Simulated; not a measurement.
# Ag4Ga4O8, PBE: a self-consistent calculation at fixed positions

Program: an electronic-structure code (development build), plane waves with its own PAW datasets. The cell matches entry 1562113 of the Crystallography Open Database, at 0.992 times its volume per atom.

## Input

Lengths are in Å, energies in eV and positions fractional. Keys for the starting density, mixing and convergence are left out.

```yaml
crystal:
  lattice:
    - [5.546817, 0.0, 0.0]
    - [0.0, 7.128299, 0.0]
    - [0.0, 0.0, 5.454066]
  atoms:
    - { symbol: Ag, position: [0.4498, 0.1246, 0.4947] }
    - { symbol: Ag, position: [0.5502, 0.8754, 0.9947] }
    - { symbol: Ag, position: [0.0502, 0.6246, 0.9947] }
    - { symbol: Ag, position: [0.9498, 0.3754, 0.4947] }
    - { symbol: Ga, position: [0.0615, 0.1242, 0.996] }
    - { symbol: Ga, position: [0.9385, 0.8758, 0.496] }
    - { symbol: Ga, position: [0.4385, 0.6242, 0.496] }
    - { symbol: Ga, position: [0.5615, 0.3758, 0.996] }
    - { symbol: O, position: [0.3782, 0.1733, 0.9261] }
    - { symbol: O, position: [0.6218, 0.8267, 0.4261] }
    - { symbol: O, position: [0.1218, 0.6733, 0.4261] }
    - { symbol: O, position: [0.8782, 0.3267, 0.9261] }
    - { symbol: O, position: [0.0423, 0.0833, 0.3317] }
    - { symbol: O, position: [0.9577, 0.9167, 0.8317] }
    - { symbol: O, position: [0.4577, 0.5833, 0.8317] }
    - { symbol: O, position: [0.5423, 0.4167, 0.3317] }
kpoints:
  mp_grid: { grid: [3, 3, 4], shift: [0.5, 0.5, 0.0] }
magnetization:
  spin_polarized: false
scf:
  occupations: { method: fermi_dirac }
  lower_state_search: "off"
hamiltonian:
  pseudopotentials: { kind: paw }
  xc: pbe
basis:
  ecutwfc: 420
```

## Result

- Free energy: -50031.9160 eV per cell, -3126.9948 eV per atom (its zero depends on the PAW datasets)
- Energy extrapolated to zero smearing: -50031.9131 eV per cell
- Valence electrons: 176
- k-points at the start of the run: 12
- Spin: not polarised

Electrons near each atom are the smooth valence density's integral over a sphere (radii in Å: Ag 1.40, Ga 1.40, O 0.95). The spheres may overlap, only waves up to 11 Å⁻¹ are summed, and the values aren't ionic charges.

| Atom | Electrons |
|---|---|
| Ag 1 | 17.93 |
| Ag 2 | 17.93 |
| Ag 3 | 17.93 |
| Ag 4 | 17.93 |
| Ga 5 | 13.49 |
| Ga 6 | 13.49 |
| Ga 7 | 13.49 |
| Ga 8 | 13.49 |
| O 9 | 5.74 |
| O 10 | 5.74 |
| O 11 | 5.74 |
| O 12 | 5.74 |
| O 13 | 5.72 |
| O 14 | 5.72 |
| O 15 | 5.72 |
| O 16 | 5.72 |

Long-wave Fourier components of the smooth valence density, as its integral over the cell times exp(-iG·r), in electrons:

| h k l | d, Å | Re | Im |
|---|---|---|---|
| 1 1 0 | 4.378 | -3.34 | 0.00 |
| 1 -1 0 | 4.378 | -3.34 | 0.00 |
| 0 1 1 | 4.332 | -1.53 | 2.37 |
| 0 1 -1 | 4.332 | 1.53 | 2.37 |
| 0 2 0 | 3.564 | -0.69 | 0.00 |
| 1 1 1 | 3.414 | -1.25 | -1.53 |
| 1 1 -1 | 3.414 | 1.25 | -1.53 |
| 1 -1 1 | 3.414 | -1.25 | -1.53 |
| 1 -1 -1 | 3.414 | 1.25 | -1.53 |
| 1 2 0 | 2.998 | -43.6 | 0.00 |
| 1 -2 0 | 2.998 | 43.6 | 0.00 |
| 2 0 0 | 2.773 | 78.6 | 0.00 |
| 0 0 2 | 2.727 | 82.5 | 32.8 |
| 1 2 1 | 2.628 | -14.0 | -59.1 |

This state isn't known to be the ground state.
